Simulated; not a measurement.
# Cl4Cr2, PBE: a self-consistent calculation at fixed positions

Program: an electronic-structure code (development build), plane waves with its own PAW datasets. The cell is a known structure type with other elements put in, at an estimated volume. It was generated, and needn't be a real material.

## Input

Lengths are in Å, energies in eV and positions fractional. Keys for the starting density, mixing and convergence are left out.

```yaml
crystal:
  lattice:
    - [2.04203203, 3.53690932, 0.0]
    - [6.12609608, -3.53690932, 0.0]
    - [0.0, 0.0, 4.22157426]
  atoms:
    - { symbol: Cl, position: [0.0, 0.3333, 0.5] }
    - { symbol: Cl, position: [0.5, 0.8333, 0.5] }
    - { symbol: Cl, position: [0.49995, 0.16665, 0.5] }
    - { symbol: Cl, position: [0.99995, 0.66665, 0.5] }
    - { symbol: Cr, position: [0.0, 0.0, 0.0] }
    - { symbol: Cr, position: [0.5, 0.5, 0.0] }
kpoints:
  mp_grid: { grid: [5, 3, 4], shift: [0.5, 0.5, 0.0] }
magnetization:
  spin_polarized: false
scf:
  occupations: { method: gaussian, width: 0.0108 }
hamiltonian:
  pseudopotentials: { kind: paw }
  xc: pbe
basis:
  ecutwfc: 420
```

## Result

- Free energy: -11059.7345 eV per cell, -1843.2891 eV per atom (its zero depends on the PAW datasets)
- Energy extrapolated to zero smearing: -11059.7330 eV per cell
- Valence electrons: 56
- k-points at the start of the run: 24
- Spin: not polarised

Electrons near each atom are the smooth valence density's integral over a sphere (radii in Å: Cl 1.28, Cr 1.40). The spheres may overlap, only waves up to 11 Å⁻¹ are summed, and the values aren't ionic charges.

| Atom | Electrons |
|---|---|
| Cl 1 | 6.28 |
| Cl 2 | 6.28 |
| Cl 3 | 6.28 |
| Cl 4 | 6.28 |
| Cr 5 | 12.56 |
| Cr 6 | 12.56 |

Long-wave Fourier components of the smooth valence density, as the integral over the cell of the density times exp(-iG·r), in electrons:

| h k l | d, Å | Re | Im |
|---|---|---|---|
| 0 0 1 | 4.222 | 2.62 | 0.00 |
| 1 -1 0 | 3.537 | 12.0 | 0.00 |
| 1 1 0 | 3.537 | 12.0 | 0.00 |
| 0 2 0 | 3.537 | 12.0 | 0.00 |
| 1 -1 1 | 2.711 | 23.3 | 0.00 |
| 1 -1 -1 | 2.711 | 23.3 | 0.00 |
| 1 1 1 | 2.711 | 23.4 | 0.00 |
| 1 1 -1 | 2.711 | 23.4 | 0.00 |
| 0 2 1 | 2.711 | 23.4 | 0.00 |
| 0 2 -1 | 2.711 | 23.4 | 0.00 |
| 0 0 2 | 2.111 | 21.0 | 0.00 |
| 2 0 0 | 2.042 | 19.9 | 0.00 |
| 1 -3 0 | 2.042 | 20.0 | 0.00 |
| 1 3 0 | 2.042 | 20.0 | 0.00 |

This state isn't known to be the ground state. Spin polarisation was switched off, and a magnetic state may lie much lower.
